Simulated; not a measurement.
# EuAs, a composed functional: a self-consistent calculation at fixed positions

Program: an electronic-structure code (development build), plane waves with its own PAW datasets. The system is an isolated atom, molecule or cluster in a periodic box.

## Input

Lengths are in Å, energies in eV and positions fractional. Keys for the starting density, mixing and convergence are left out.

```yaml
crystal:
  lattice:
    - [14.220773, 0.0, 0.0]
    - [0.0, 9.997175, 0.0]
    - [0.0, 0.0, 10.3352]
  atoms:
    - { symbol: Eu, position: [0.755026, 0.143993, 0.334779] }
    - { symbol: As, position: [0.576039, 0.971412, 0.428831] }
kpoints:
  mp_grid: { grid: [1, 1, 1], shift: [0.0, 0.0, 0.0] }
magnetization:
  spin_polarized: false
scf:
  occupations: { method: fermi_dirac }
  lower_state_search: "off"
hamiltonian:
  pseudopotentials: { kind: paw }
  xc: { exchange: { rpbe: 0.74, slater: 0.26 }, correlation: pbe }
basis:
  ecutwfc: 420
```

## Result

- Free energy: -13521.5250 eV per cell, -6760.7625 eV per atom (its zero depends on the PAW datasets)
- Energy extrapolated to zero smearing: -13520.9257 eV per cell
- Valence electrons: 32
- k-points at the start of the run: 1
- Spin: not polarised

Electrons near each atom are the smooth valence density's integral over a sphere (radii in Å: Eu 1.40, As 1.40). The spheres may overlap, only waves up to 11 Å⁻¹ are summed, and the values aren't ionic charges.

| Atom | Electrons |
|---|---|
| Eu 1 | 14.70 |
| As 2 | 13.59 |

Long-wave Fourier components of the smooth valence density, as its integral over the cell times exp(-iG·r), in electrons:

| h k l | d, Å | Re | Im |
|---|---|---|---|
| 1 0 0 | 14.221 | -12.9 | 22.9 |
| 0 0 1 | 10.335 | -21.2 | -19.8 |
| 0 1 0 | 9.997 | 24.1 | -9.55 |
| 1 0 1 | 8.361 | 27.2 | -8.57 |
| 1 0 -1 | 8.361 | -4.57 | -18.9 |
| 1 1 0 | 8.178 | -1.75 | 13.3 |
| 1 -1 0 | 8.178 | -22.9 | 18.5 |
| 0 1 1 | 7.186 | -26.0 | -10.2 |
| 0 1 -1 | 7.186 | -8.27 | 17.5 |
| 2 0 0 | 7.110 | -6.54 | -10.7 |
| 1 1 1 | 6.413 | 15.1 | -12.3 |
| 1 1 -1 | 6.413 | -3.03 | -3.98 |
| 1 -1 1 | 6.413 | 26.9 | 1.92 |
| 1 -1 -1 | 6.413 | 3.77 | -26.4 |

This state isn't known to be the ground state.
